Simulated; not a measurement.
# Os2Br4, a composed functional: a self-consistent calculation at fixed positions

Program: an electronic-structure code (development build), plane waves with its own PAW datasets. The cell is a known structure type with other elements put in, at an estimated volume. It was generated, and needn't be a real material.

## Input

Lengths are in Å, energies in eV and positions fractional. Keys for the starting density, mixing and convergence are left out.

```yaml
crystal:
  lattice:
    - [6.049975, 0.0, 0.0]
    - [0.0, 6.91026, 0.0]
    - [0.0, 0.0, 3.350826]
  atoms:
    - { symbol: Os, position: [0.0, 0.0, 0.0] }
    - { symbol: Os, position: [0.5, 0.5, 0.5] }
    - { symbol: Br, position: [0.17067, 0.36607, 0.0] }
    - { symbol: Br, position: [0.82933, 0.63393, 0.0] }
    - { symbol: Br, position: [0.67067, 0.13393, 0.5] }
    - { symbol: Br, position: [0.32933, 0.86607, 0.5] }
kpoints:
  mp_grid: { grid: [3, 3, 5], shift: [0.5, 0.0, 0.0] }
magnetization:
  spin_polarized: false
scf:
  occupations: { method: methfessel_paxton, width: 0.1049 }
  lower_state_search: "off"
hamiltonian:
  pseudopotentials: { kind: paw }
  xc: { exchange: rpbe, correlation: lyp }
basis:
  ecutwfc: 420
```

## Result

- Free energy: -33919.7800 eV per cell, -5653.2967 eV per atom (its zero depends on the PAW datasets)
- Energy extrapolated to zero smearing: -33919.7798 eV per cell
- Valence electrons: 60
- k-points at the start of the run: 12
- Spin: not polarised

Electrons near each atom are the smooth valence density's integral over a sphere (radii in Å: Os 1.40, Br 1.40). The spheres may overlap, only waves up to 11 Å⁻¹ are summed, and the values aren't ionic charges.

| Atom | Electrons |
|---|---|
| Os 1 | 14.41 |
| Os 2 | 14.41 |
| Br 3 | 6.09 |
| Br 4 | 6.09 |
| Br 5 | 6.09 |
| Br 6 | 6.09 |

Long-wave Fourier components of the smooth valence density, as its integral over the cell times exp(-iG·r), in electrons:

| h k l | d, Å | Re | Im |
|---|---|---|---|
| 1 1 0 | 4.552 | 18.6 | 0.00 |
| 1 -1 0 | 4.552 | 18.6 | 0.00 |
| 0 2 0 | 3.455 | 19.0 | 0.00 |
| 2 0 0 | 3.025 | 12.1 | 0.00 |
| 0 1 1 | 3.015 | 10.6 | 0.00 |
| 0 1 -1 | 3.015 | 10.6 | 0.00 |
| 1 2 0 | 3.000 | 9.76 | 0.00 |
| 1 -2 0 | 3.000 | -9.76 | 0.00 |
| 1 0 1 | 2.931 | 22.8 | 0.00 |
| 1 0 -1 | 2.931 | 22.8 | 0.00 |
| 2 1 0 | 2.771 | -6.06 | 0.00 |
| 2 -1 0 | 2.771 | 6.06 | 0.00 |
| 1 1 1 | 2.699 | -5.93 | 0.00 |
| 1 1 -1 | 2.699 | -5.93 | 0.00 |

This state isn't known to be the ground state.
